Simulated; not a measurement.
# Co2Tl2, r2SCAN: a self-consistent calculation at fixed positions

Program: an electronic-structure code (development build), plane waves with its own PAW datasets. The cell is a known structure type with other elements put in, then strained and with its atoms displaced. It was generated, and needn't be a real material.

## Input

Lengths are in Å, energies in eV and positions fractional. Keys for the starting density, mixing and convergence are left out.

```yaml
crystal:
  lattice:
    - [4.613347, 0.099476, 0.003779]
    - [0.099476, 4.494954, 0.005804]
    - [0.003084, 0.004737, 3.806043]
  atoms:
    - { symbol: Co, position: [0.020331, 0.477207, 0.565319] }
    - { symbol: Co, position: [0.580524, 0.910366, 0.491457] }
    - { symbol: Tl, position: [0.964925, 0.963499, 0.973679] }
    - { symbol: Tl, position: [0.497321, 0.503977, 0.961984] }
kpoints:
  mp_grid: { grid: [4, 4, 5], shift: [0.5, 0.0, 0.5] }
magnetization:
  spin_polarized: false
scf:
  occupations: { method: cold, width: 0.0648 }
  lower_state_search: "off"
hamiltonian:
  pseudopotentials: { kind: paw }
  xc: r2scan
basis:
  ecutwfc: 500
```

## Result

- Free energy: -33175.7050 eV per cell, -8293.9262 eV per atom (its zero depends on the PAW datasets)
- Energy extrapolated to zero smearing: -33175.7045 eV per cell
- Valence electrons: 60
- k-points at the start of the run: 40
- Spin: not polarised

Electrons near each atom are the smooth valence density's integral over a sphere (radii in Å: Co 1.39, Tl 1.40). The spheres may overlap, only waves up to 11 Å⁻¹ are summed, and the values aren't ionic charges.

| Atom | Electrons |
|---|---|
| Co 1 | 16.28 |
| Co 2 | 16.40 |
| Tl 3 | 11.43 |
| Tl 4 | 11.39 |

Long-wave Fourier components of the smooth valence density, as its integral over the cell times exp(-iG·r), in electrons:

| h k l | d, Å | Re | Im |
|---|---|---|---|
| 1 0 0 | 4.610 | 1.52 | 7.28 |
| 0 1 0 | 4.492 | -2.39 | 8.20 |
| 0 0 1 | 3.806 | -10.0 | 8.31 |
| 1 1 0 | 3.290 | -11.9 | 2.30 |
| 1 -1 0 | 3.149 | -4.02 | 15.1 |
| 1 0 1 | 2.937 | 0.26 | 1.75 |
| 1 0 -1 | 2.933 | -1.25 | -8.34 |
| 0 1 1 | 2.907 | 1.48 | -9.42 |
| 0 1 -1 | 2.900 | -0.07 | 2.60 |
| 1 1 1 | 2.493 | 31.5 | 1.26 |
| 1 1 -1 | 2.485 | 32.1 | 4.94 |
| 1 -1 -1 | 2.427 | 26.1 | -10.4 |
| 1 -1 1 | 2.425 | 24.7 | -14.2 |
| 2 0 0 | 2.305 | 25.3 | -9.60 |

This state isn't known to be the ground state.
